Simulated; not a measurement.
# PbNiF5, r2SCAN +U: a self-consistent calculation at fixed positions

Program: an electronic-structure code (development build), plane waves with its own PAW datasets. The cell is a crystal's, with a point defect. It was generated, and needn't be a real material.

## Input

Lengths are in Å, energies in eV and positions fractional. Keys for the starting density, mixing and convergence are left out.

```yaml
crystal:
  lattice:
    - [2.607931, 4.478101, -0.004621]
    - [-2.639287, 4.496205, -0.006122]
    - [0.011797, -2.996988, 4.7182]
  atoms:
    - { symbol: Pb, position: [0.494702, 0.489439, 0.495389] }
    - { symbol: Ni, position: [0.011766, 0.000776, 0.996582], spin: 2.0 }
    - { symbol: F, position: [0.249205, 0.627355, 0.741487] }
    - { symbol: F, position: [0.6011, 0.906219, 0.771178] }
    - { symbol: F, position: [0.728345, 0.395551, 0.238017] }
    - { symbol: F, position: [0.102231, 0.737943, 0.233841] }
    - { symbol: F, position: [0.401477, 0.128035, 0.248301] }
kpoints:
  mp_grid: { grid: [4, 4, 4], shift: [0.0, 0.0, 0.0] }
magnetization:
  spin_polarized: true
scf:
  occupations: { method: tetrahedron }
hamiltonian:
  pseudopotentials: { kind: paw }
  xc: r2scan
  hubbard:
    projectors: all-electron-ortho-atomic
    sites: [{ species: Ni, l: d, u_eff: 1.8 }]
    double_counting: amf
total_charge: 1
basis:
  ecutwfc: 500
```

## Result

- Free energy: -21817.8664 eV per cell, -3116.8381 eV per atom (its zero depends on the PAW datasets)
- Valence electrons: 66
- k-points at the start of the run: 36
- Spin: collinear
- Total spin moment of the cell: about 2.0 μB

Electrons near each atom are the smooth valence density's integral over a sphere (radii in Å: Pb 1.40, Ni 1.38, F 0.96). The spheres may overlap, only waves up to 11 Å⁻¹ are summed, and the values aren't ionic charges. The spin moments are the program's own, from other spheres that don't overlap.

| Atom | Electrons | Spin moment, μB |
|---|---|---|
| Pb 1 | 12.26 | 0.00 |
| Ni 2 | 16.88 | 1.76 |
| F 3 | 6.73 | 0.02 |
| F 4 | 6.65 | 0.03 |
| F 5 | 6.68 | 0.02 |
| F 6 | 6.70 | 0.04 |
| F 7 | 6.77 | 0.02 |

Eigenvalues of the Hubbard occupation matrices (spin up; spin down):

- Ni 2 3d: 0.99 0.99 1.00 1.00 1.00; 0.07 0.09 1.00 1.00 1.00

Long-wave Fourier components of the smooth valence density, as its integral over the cell times exp(-iG·r), in electrons:

| h k l | d, Å | Re | Im |
|---|---|---|---|
| 0 0 1 | 4.715 | 7.05 | -6.54 |
| 0 1 0 | 4.324 | 5.24 | 5.38 |
| 1 0 0 | 4.301 | -0.57 | -5.23 |
| 1 1 -1 | 4.280 | 7.64 | 1.38 |
| 0 1 -1 | 3.825 | 33.7 | -1.37 |
| 1 0 -1 | 3.807 | 21.6 | 3.47 |
| 1 1 0 | 3.785 | 23.0 | 6.30 |
| 0 1 1 | 2.788 | 11.7 | 2.87 |
| 1 0 1 | 2.783 | 20.6 | -2.97 |
| 1 1 -2 | 2.780 | 18.9 | -4.05 |
| 1 -1 0 | 2.624 | 7.10 | -6.07 |
| 1 2 -1 | 2.607 | 8.05 | -3.34 |
| 2 1 -1 | 2.591 | 5.11 | 3.65 |
| 0 1 -2 | 2.403 | 6.20 | -6.94 |

This state isn't known to be the ground state.
